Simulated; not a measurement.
# Cd2H12N6Tl2Ru, PBE +U: a self-consistent calculation at fixed positions

Program: an electronic-structure code (development build), plane waves with its own PAW datasets. The cell is a crystal's, with a point defect. It was generated, and needn't be a real material.

## Input

Lengths are in Å, energies in eV and positions fractional. Keys for the starting density, mixing and convergence are left out.

```yaml
crystal:
  lattice:
    - [3.829304, 6.62479, 0.00363]
    - [-3.863626, 2.229768, 3.088255]
    - [3.904186, -2.248119, 6.239867]
  atoms:
    - { symbol: Cd, position: [0.995578, 0.092272, 0.100081] }
    - { symbol: Cd, position: [0.491453, 0.102913, 0.578328] }
    - { symbol: H, position: [0.305944, 0.166654, 0.983041] }
    - { symbol: H, position: [0.806382, 0.171898, 0.469364] }
    - { symbol: H, position: [0.252028, 0.277959, 0.43169] }
    - { symbol: H, position: [0.749352, 0.281975, 0.927544] }
    - { symbol: H, position: [0.443104, 0.646182, 0.740877] }
    - { symbol: H, position: [0.940084, 0.647047, 0.242746] }
    - { symbol: H, position: [0.106957, 0.200471, 0.794527] }
    - { symbol: H, position: [0.601758, 0.202743, 0.309753] }
    - { symbol: H, position: [0.255275, 0.905177, 0.458232] }
    - { symbol: H, position: [0.732063, 0.908677, 0.952707] }
    - { symbol: H, position: [0.159629, 0.688843, 0.050033] }
    - { symbol: H, position: [0.645349, 0.691407, 0.556707] }
    - { symbol: "N", position: [0.24115, 0.134562, 0.835813] }
    - { symbol: "N", position: [0.77171, 0.135807, 0.33704] }
    - { symbol: "N", position: [0.220232, 0.060112, 0.355714] }
    - { symbol: "N", position: [0.733773, 0.098353, 0.848353] }
    - { symbol: "N", position: [0.032567, 0.583841, 0.099433] }
    - { symbol: "N", position: [0.52271, 0.592055, 0.594438] }
    - { symbol: Tl, position: [0.007988, 0.630104, 0.626448] }
    - { symbol: Tl, position: [0.491166, 0.609724, 0.13199] }
    - { symbol: Ru, position: [0.277655, 0.584979, 0.862442] }
kpoints:
  mp_grid: { grid: [3, 4, 3], shift: [0.0, 0.5, 0.0] }
magnetization:
  spin_polarized: false
scf:
  occupations: { method: methfessel_paxton, width: 0.0414 }
  lower_state_search: "off"
hamiltonian:
  pseudopotentials: { kind: paw }
  xc: pbe
  hubbard:
    projectors: all-electron-ortho-atomic
    sites: [{ species: Ru, l: d, u_eff: 1.52 }]
total_charge: 1
basis:
  ecutwfc: 420
```

## Result

- Free energy: -47758.0995 eV per cell, -2076.4391 eV per atom (its zero depends on the PAW datasets)
- Energy extrapolated to zero smearing: -47758.0991 eV per cell
- Valence electrons: 123
- k-points at the start of the run: 18
- Spin: not polarised

Electrons near each atom are the smooth valence density's integral over a sphere (radii in Å: Cd 1.40, H 0.66, N 1.02, Tl 1.40, Ru 1.40). The spheres may overlap, only waves up to 11 Å⁻¹ are summed, and the values aren't ionic charges.

| Atom | Electrons |
|---|---|
| Cd 1 | 18.38 |
| Cd 2 | 18.38 |
| H 3 | 0.63 |
| H 4 | 0.87 |
| H 5 | 0.60 |
| H 6 | 0.74 |
| H 7 | 0.75 |
| H 8 | 0.54 |
| H 9 | 0.76 |
| H 10 | 0.57 |
| H 11 | 0.71 |
| H 12 | 0.60 |
| H 13 | 0.78 |
| H 14 | 0.78 |
| N 15 | 4.78 |
| N 16 | 4.74 |
| N 17 | 4.65 |
| N 18 | 4.66 |
| N 19 | 4.65 |
| N 20 | 4.69 |
| Tl 21 | 11.10 |
| Tl 22 | 11.13 |
| Ru 23 | 15.03 |

Eigenvalues of the Hubbard occupation matrices (for one spin):

- Ru 23 4d: 0.28 0.73 0.86 0.92 0.94

Long-wave Fourier components of the smooth valence density, as its integral over the cell times exp(-iG·r), in electrons:

| h k l | d, Å | Re | Im |
|---|---|---|---|
| 0 0 1 | 7.695 | 7.52 | 8.77 |
| 1 0 0 | 7.652 | -1.51 | -16.4 |
| 1 0 1 | 5.429 | 31.2 | -20.4 |
| 0 1 0 | 5.425 | 8.62 | -6.14 |
| 1 0 -1 | 5.422 | 10.1 | 4.37 |
| 0 1 -1 | 4.476 | -3.04 | 13.8 |
| 1 -1 0 | 4.426 | -3.68 | 11.1 |
| 1 1 0 | 4.425 | 12.0 | 10.5 |
| 0 1 1 | 4.393 | -13.6 | -5.11 |
| 1 -1 1 | 3.865 | 25.7 | 11.2 |
| 1 1 -1 | 3.861 | 49.0 | 7.24 |
| 0 0 2 | 3.847 | 9.08 | -23.6 |
| 2 0 0 | 3.826 | 25.9 | 1.39 |
| 1 1 1 | 3.811 | 7.82 | -24.6 |

This state isn't known to be the ground state.
